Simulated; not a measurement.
# O7Mg2P2, r2SCAN: a self-consistent calculation at fixed positions

Program: an electronic-structure code (development build), plane waves with its own PAW datasets. The cell is a slab in vacuum. It was generated, and needn't be a real material.

## Input

Lengths are in Å, energies in eV and positions fractional. Keys for the starting density, mixing and convergence are left out.

```yaml
crystal:
  lattice:
    - [5.144451, 0.0, 0.0]
    - [0.636068, -4.354801, 0.0]
    - [0.0, 0.0, 21.35562564]
  atoms:
    - { symbol: O, position: [0.88153, 0.111352, 0.4672612] }
    - { symbol: O, position: [0.277009, 0.416891, 0.48122333] }
    - { symbol: O, position: [0.639217, 0.871034, 0.60197841] }
    - { symbol: O, position: [0.505151, 0.825412, 0.44261459] }
    - { symbol: O, position: [0.87651, 0.47841, 0.5568804] }
    - { symbol: Mg, position: [0.293526, 0.515753, 0.39802159] }
    - { symbol: Mg, position: [0.486204, 0.65524, 0.5339545] }
    - { symbol: P, position: [0.040568, 0.225517, 0.51786777] }
    - { symbol: P, position: [0.724995, 0.945871, 0.41935605] }
    - { symbol: O, position: [0.189026, 0.935936, 0.55649719] }
    - { symbol: O, position: [0.329153, 0.405533, 0.59785274] }
kpoints:
  mp_grid: { grid: [4, 4, 1], shift: [0.5, 0.5, 0.0] }
magnetization:
  spin_polarized: false
scf:
  occupations: { method: fermi_dirac }
  lower_state_search: "off"
hamiltonian:
  pseudopotentials: { kind: paw }
  xc: r2scan
efield:
  axis: 3
  dipole_correction: true
  amplitude: 0.127
basis:
  ecutwfc: 500
```

## Result

- Free energy: -9341.3267 eV per cell, -849.2115 eV per atom (its zero depends on the PAW datasets)
- Energy extrapolated to zero smearing: -9341.2170 eV per cell
- Valence electrons: 72
- k-points at the start of the run: 8
- Spin: not polarised

Electrons near each atom are the smooth valence density's integral over a sphere (radii in Å: O 0.95, Mg 1.40, P 1.39). The spheres may overlap, only waves up to 11 Å⁻¹ are summed, and the values aren't ionic charges.

| Atom | Electrons |
|---|---|
| O 1 | 6.19 |
| O 2 | 5.85 |
| O 3 | 5.20 |
| O 4 | 6.08 |
| O 5 | 5.83 |
| Mg 6 | 9.28 |
| Mg 7 | 10.20 |
| P 8 | 8.73 |
| P 9 | 7.56 |
| O 10 | 5.77 |
| O 11 | 5.23 |

Long-wave Fourier components of the smooth valence density, as the integral over the cell of the density times exp(-iG·r), in electrons:

| h k l | d, Å | Re | Im |
|---|---|---|---|
| 0 0 1 | 21.356 | -64.8 | 1.67 |
| 0 0 2 | 10.678 | 46.1 | -3.34 |
| 0 0 3 | 7.119 | -22.7 | 4.74 |
| 0 0 4 | 5.339 | 2.04 | -5.43 |
| 1 0 0 | 5.090 | -10.6 | -9.76 |
| 1 0 1 | 4.952 | 6.83 | 8.43 |
| 1 0 -1 | 4.952 | 10.9 | 8.60 |
| 1 0 2 | 4.595 | -1.54 | -5.45 |
| 1 0 -2 | 4.595 | -7.27 | -5.13 |
| 0 1 0 | 4.355 | -8.78 | 6.64 |
| 0 0 5 | 4.271 | 10.7 | 5.25 |
| 0 1 1 | 4.267 | 6.98 | -4.81 |
| 0 1 -1 | 4.267 | 8.15 | -6.68 |
| 1 0 3 | 4.141 | -2.74 | 2.16 |

This state isn't known to be the ground state.
